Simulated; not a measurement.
# S4Na2Cr2, PBE +U: a self-consistent calculation at fixed positions

Program: an electronic-structure code (development build), plane waves with its own PAW datasets. The cell matches entry 1539842 of the Crystallography Open Database, at 0.992 times its volume per atom.

## Input

Lengths are in Å, energies in eV and positions fractional. Keys for the starting density, mixing and convergence are left out.

```yaml
crystal:
  lattice:
    - [3.50097084, 2.02128701, 13.01309862]
    - [-1.75048542, 1.0106435, 6.50654931]
    - [0.0, -2.02128701, 6.50654931]
  atoms:
    - { symbol: S, position: [0.132, 0.264, 0.264] }
    - { symbol: S, position: [0.632, 0.264, 0.264] }
    - { symbol: S, position: [0.368, 0.736, 0.736] }
    - { symbol: S, position: [0.868, 0.736, 0.736] }
    - { symbol: Na, position: [0.25, 0.5, 0.5] }
    - { symbol: Na, position: [0.75, 0.5, 0.5] }
    - { symbol: Cr, position: [0.0, 0.0, 0.0], spin: 3, spin_axis: [0.08827, -0.15289, 0.98429] }
    - { symbol: Cr, position: [0.5, 0.0, 0.0], spin: 3, spin_axis: [0.20784, 0.59998, -0.77254] }
kpoints:
  mp_grid: { grid: [3, 6, 6], shift: [0.5, 0.0, 0.0] }
magnetization:
  noncollinear: true
  spin_orbit: false
scf:
  occupations: { method: gaussian, width: 0.1145 }
hamiltonian:
  pseudopotentials: { kind: paw }
  xc: pbe
  hubbard:
    projectors: all-electron-ortho-atomic
    sites: [{ species: Cr, l: d, u_eff: 4.67 }]
basis:
  ecutwfc: 420
```

## Result

- Free energy: -13338.8547 eV per cell, -1667.3568 eV per atom (its zero depends on the PAW datasets)
- Energy extrapolated to zero smearing: -13338.8547 eV per cell
- Valence electrons: 70
- k-points at the start of the run: 56
- Spin: spinor wavefunctions
- Total spin moment of the cell: about (3.1, 4.7, 2.2) μB

Electrons near each atom are the smooth valence density's integral over a sphere (radii in Å: S 1.32, Na 1.40, Cr 1.40). The spheres may overlap, only waves up to 11 Å⁻¹ are summed, and the values aren't ionic charges. The spin moments are the program's own, under a smooth weight round each atom that overlaps its neighbours', so an atom can show some of a neighbour's spin and they needn't add up to the total.

| Atom | Electrons | Spin moment (x, y, z), μB |
|---|---|---|
| S 1 | 5.47 | -0.05, -0.07, -0.03 |
| S 2 | 5.47 | -0.05, -0.07, -0.03 |
| S 3 | 5.47 | -0.05, -0.07, -0.03 |
| S 4 | 5.47 | -0.05, -0.07, -0.03 |
| Na 5 | 8.37 | -0.01, -0.01, -0.01 |
| Na 6 | 8.37 | -0.01, -0.01, -0.01 |
| Cr 7 | 13.32 | 1.52, 2.30, 1.09 |
| Cr 8 | 13.32 | 1.52, 2.30, 1.09 |

Eigenvalues of the Hubbard occupation matrices (spin and orbital together):

- Cr 7 3d: 0.05 0.05 0.05 0.23 0.23 0.53 0.53 0.99 0.99 0.99
- Cr 8 3d: 0.05 0.05 0.05 0.23 0.23 0.53 0.53 0.99 0.99 0.99

Long-wave Fourier components of the smooth valence density, as its integral over the cell times exp(-iG·r), in electrons:

| h k l | d, Å | Re | Im |
|---|---|---|---|
| 2 1 1 | 6.506 | 14.1 | 0.00 |
| 4 2 2 | 3.253 | 22.7 | 0.00 |
| 0 0 1 | 2.996 | 4.41 | 0.00 |
| 2 0 0 | 2.996 | 4.41 | 0.00 |
| 0 1 0 | 2.996 | 4.41 | 0.00 |
| 2 1 0 | 2.895 | 21.4 | 0.00 |
| 0 1 1 | 2.895 | 21.4 | 0.00 |
| 2 0 1 | 2.895 | 21.4 | 0.00 |
| 2 1 2 | 2.575 | 36.5 | 0.00 |
| 4 1 1 | 2.575 | 36.5 | 0.00 |
| 2 2 1 | 2.575 | 36.5 | 0.00 |
| 4 2 1 | 2.395 | 1.08 | 0.00 |
| 2 2 2 | 2.395 | 1.08 | 0.00 |
| 4 1 2 | 2.395 | 1.08 | 0.00 |

This state isn't known to be the ground state.
